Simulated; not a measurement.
# Pb9, PBE: a self-consistent calculation at fixed positions

Program: an electronic-structure code (development build), plane waves with its own PAW datasets. The cell is a slab in vacuum. It was generated, and needn't be a real material.

## Input

Lengths are in Å, energies in eV and positions fractional. Keys for the starting density, mixing and convergence are left out.

```yaml
crystal:
  lattice:
    - [3.680876, 0.0, 0.0]
    - [1.914265, -2.947082, 0.0]
    - [0.0, 0.0, 33.276451]
  atoms:
    - { symbol: Pb, position: [0.153155, 0.14997, 0.045046] }
    - { symbol: Pb, position: [0.4405, 0.507751, 0.131228] }
    - { symbol: Pb, position: [0.851074, 0.801783, 0.214665] }
    - { symbol: Pb, position: [0.15109, 0.15994, 0.294434] }
    - { symbol: Pb, position: [0.392142, 0.47192, 0.373842] }
    - { symbol: Pb, position: [0.762789, 0.823939, 0.461978] }
    - { symbol: Pb, position: [0.987059, 0.226177, 0.545563] }
    - { symbol: Pb, position: [0.330202, 0.55365, 0.624941] }
    - { symbol: Pb, position: [0.641601, 0.856142, 0.711665] }
kpoints:
  mp_grid: { grid: [6, 6, 1], shift: [0.5, 0.5, 0.0] }
magnetization:
  spin_polarized: false
scf:
  occupations: { method: fermi_dirac }
  lower_state_search: "off"
hamiltonian:
  pseudopotentials: { kind: paw }
  xc: pbe
basis:
  ecutwfc: 420
```

## Result

- Free energy: -107157.0426 eV per cell, -11906.3381 eV per atom (its zero depends on the PAW datasets)
- Energy extrapolated to zero smearing: -107156.9586 eV per cell
- Valence electrons: 126
- k-points at the start of the run: 18
- Spin: not polarised

Electrons near each atom are the smooth valence density's integral over a sphere (radii in Å: Pb 1.40). The spheres may overlap, only waves up to 11 Å⁻¹ are summed, and the values aren't ionic charges.

| Atom | Electrons |
|---|---|
| Pb 1 | 11.92 |
| Pb 2 | 11.97 |
| Pb 3 | 11.99 |
| Pb 4 | 12.01 |
| Pb 5 | 11.98 |
| Pb 6 | 11.96 |
| Pb 7 | 11.99 |
| Pb 8 | 11.98 |
| Pb 9 | 11.92 |

Long-wave Fourier components of the smooth valence density, as its integral over the cell times exp(-iG·r), in electrons:

| h k l | d, Å | Re | Im |
|---|---|---|---|
| 0 0 1 | 33.276 | -27.8 | -27.0 |
| 0 0 2 | 16.638 | -2.14 | -27.0 |
| 0 0 3 | 11.092 | 9.05 | -7.27 |
| 0 0 4 | 8.319 | 0.84 | -2.23 |
| 0 0 5 | 6.655 | -6.55 | -4.01 |
| 0 0 6 | 5.546 | -1.36 | -11.2 |
| 0 0 7 | 4.754 | 4.93 | -8.39 |
| 0 0 8 | 4.160 | 1.42 | 2.96 |
| 0 0 9 | 3.697 | -8.07 | -10.4 |
| 0 0 10 | 3.328 | -6.65 | -16.1 |
| 1 1 0 | 3.157 | -4.29 | 1.72 |
| 1 1 1 | 3.143 | 4.07 | -8.93 |
| 1 1 -1 | 3.143 | -1.45 | -3.84 |
| 1 1 2 | 3.102 | 4.54 | -15.3 |

This state isn't known to be the ground state.
